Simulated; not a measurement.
# Ag2La2Sb4, RPBE with spin-orbit coupling: a self-consistent calculation at fixed positions

Program: an electronic-structure code (development build), plane waves with its own PAW datasets. The cell is strained, with displaced atoms. It was generated, and needn't be a real material.

## Input

Lengths are in Å, energies in eV and positions fractional. Keys for the starting density, mixing and convergence are left out.

```yaml
crystal:
  lattice:
    - [4.467585, 0.00199, -0.036737]
    - [0.00199, 4.289787, -0.043752]
    - [-0.090911, -0.10827, 11.09264]
  atoms:
    - { symbol: Ag, position: [0.736637, 0.23497, 0.021566] }
    - { symbol: Ag, position: [0.242767, 0.816757, 0.003274] }
    - { symbol: La, position: [0.233362, 0.298979, 0.770631] }
    - { symbol: La, position: [0.663871, 0.689796, 0.224112] }
    - { symbol: Sb, position: [0.291105, 0.300113, 0.318828] }
    - { symbol: Sb, position: [0.825726, 0.816348, 0.667878] }
    - { symbol: Sb, position: [0.777024, 0.239866, 0.476556] }
    - { symbol: Sb, position: [0.249605, 0.737275, 0.50782] }
kpoints:
  mp_grid: { grid: [4, 4, 2], shift: [0.0, 0.0, 0.0] }
magnetization:
  noncollinear: true
  spin_orbit: true
scf:
  occupations: { method: fermi_dirac, width: 0.0351 }
hamiltonian:
  pseudopotentials: { kind: paw_fr }
  xc: rpbe
basis:
  ecutwfc: 420
```

## Result

- Free energy: -53711.6697 eV per cell, -6713.9587 eV per atom (its zero depends on the PAW datasets)
- Energy extrapolated to zero smearing: -53711.6581 eV per cell
- Valence electrons: 120
- k-points at the start of the run: 20
- Spin: spinor wavefunctions, with every site's spin moment under 0.01 μB

Electrons near each atom are the smooth valence density's integral over a sphere (radii in Å: Ag 1.40, La 1.40, Sb 1.40). The spheres may overlap, only waves up to 11 Å⁻¹ are summed, and the values aren't ionic charges.

| Atom | Electrons |
|---|---|
| Ag 1 | 18.00 |
| Ag 2 | 17.99 |
| La 3 | 8.23 |
| La 4 | 8.40 |
| Sb 5 | 13.46 |
| Sb 6 | 13.38 |
| Sb 7 | 13.23 |
| Sb 8 | 13.27 |

Long-wave Fourier components of the smooth valence density, as its integral over the cell times exp(-iG·r), in electrons:

| h k l | d, Å | Re | Im |
|---|---|---|---|
| 0 0 1 | 11.090 | -1.94 | -4.77 |
| 0 0 2 | 5.545 | 27.5 | -4.51 |
| 1 0 0 | 4.467 | 0.95 | -1.98 |
| 0 1 0 | 4.289 | 4.29 | -1.77 |
| 1 0 -1 | 4.167 | -0.99 | -11.0 |
| 1 0 1 | 4.120 | -7.44 | 10.5 |
| 0 1 -1 | 4.027 | 17.3 | -8.48 |
| 0 1 1 | 3.974 | -4.62 | 5.27 |
| 0 0 3 | 3.697 | 23.9 | -7.13 |
| 1 0 -2 | 3.507 | -14.6 | 5.59 |
| 1 0 2 | 3.451 | 19.0 | -2.77 |
| 0 1 -2 | 3.426 | -8.19 | 7.18 |
| 0 1 2 | 3.360 | 27.3 | -4.41 |
| 1 1 0 | 3.095 | 22.8 | 6.97 |

This state isn't known to be the ground state.
